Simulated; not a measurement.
# Te4Cu2Ga2, PBE: a self-consistent calculation at fixed positions

Program: an electronic-structure code (development build), plane waves with its own PAW datasets. The cell is a crystal's, with a point defect. It was generated, and needn't be a real material.

## Input

Lengths are in Å, energies in eV and positions fractional. Keys for the starting density, mixing and convergence are left out.

```yaml
crystal:
  lattice:
    - [0.05607, 6.146089, 0.085512]
    - [6.232983, 0.05607, -0.121767]
    - [3.265501, 3.016124, -6.006986]
  atoms:
    - { symbol: Te, position: [0.992485, 0.023021, 0.997425] }
    - { symbol: Cu, position: [0.751418, 0.242957, 0.498855] }
    - { symbol: Te, position: [0.368292, 0.367291, 0.734636] }
    - { symbol: Te, position: [0.634721, 0.102206, 0.244008] }
    - { symbol: Te, position: [0.861003, 0.87429, 0.737701] }
    - { symbol: Cu, position: [0.11639, 0.633883, 0.275493] }
    - { symbol: Ga, position: [0.503085, 0.498635, 0.002383] }
    - { symbol: Ga, position: [0.264987, 0.755301, 0.505052] }
kpoints:
  mp_grid: { grid: [3, 4, 3], shift: [0.5, 0.0, 0.5] }
magnetization:
  spin_polarized: false
scf:
  occupations: { method: fermi_dirac }
  lower_state_search: "off"
hamiltonian:
  pseudopotentials: { kind: paw }
  xc: pbe
basis:
  ecutwfc: 420
```

## Result

- Free energy: -48732.0743 eV per cell, -6091.5093 eV per atom (its zero depends on the PAW datasets)
- Energy extrapolated to zero smearing: -48732.0195 eV per cell
- Valence electrons: 128
- k-points at the start of the run: 19
- Spin: not polarised

Electrons near each atom are the smooth valence density's integral over a sphere (radii in Å: Te 1.40, Cu 1.40, Ga 1.40). The spheres may overlap, only waves up to 11 Å⁻¹ are summed, and the values aren't ionic charges.

| Atom | Electrons |
|---|---|
| Te 1 | 14.36 |
| Cu 2 | 18.41 |
| Te 3 | 14.28 |
| Te 4 | 14.34 |
| Te 5 | 14.21 |
| Cu 6 | 18.21 |
| Ga 7 | 11.92 |
| Ga 8 | 12.12 |

Long-wave Fourier components of the smooth valence density, as the integral over the cell of the density times exp(-iG·r), in electrons:

| h k l | d, Å | Re | Im |
|---|---|---|---|
| 0 0 1 | 5.984 | -8.71 | -3.60 |
| 0 1 1 | 5.618 | 7.80 | 3.47 |
| 1 0 0 | 5.530 | 4.66 | 5.60 |
| 0 1 0 | 5.436 | 2.23 | -3.31 |
| 1 0 1 | 5.403 | -1.09 | -6.96 |
| 1 1 1 | 4.416 | 0.13 | -5.84 |
| 1 -1 0 | 4.333 | -8.94 | 5.11 |
| 1 -1 -1 | 3.592 | 46.5 | -46.5 |
| 1 1 2 | 3.567 | 48.1 | -48.2 |
| 1 1 0 | 3.540 | 42.9 | 45.7 |
| 1 -1 1 | 3.432 | 44.7 | 46.5 |
| 0 1 2 | 3.422 | -0.97 | -14.7 |
| 1 0 -1 | 3.390 | 1.87 | 1.42 |
| 1 0 2 | 3.303 | -1.15 | 13.1 |

This state isn't known to be the ground state.
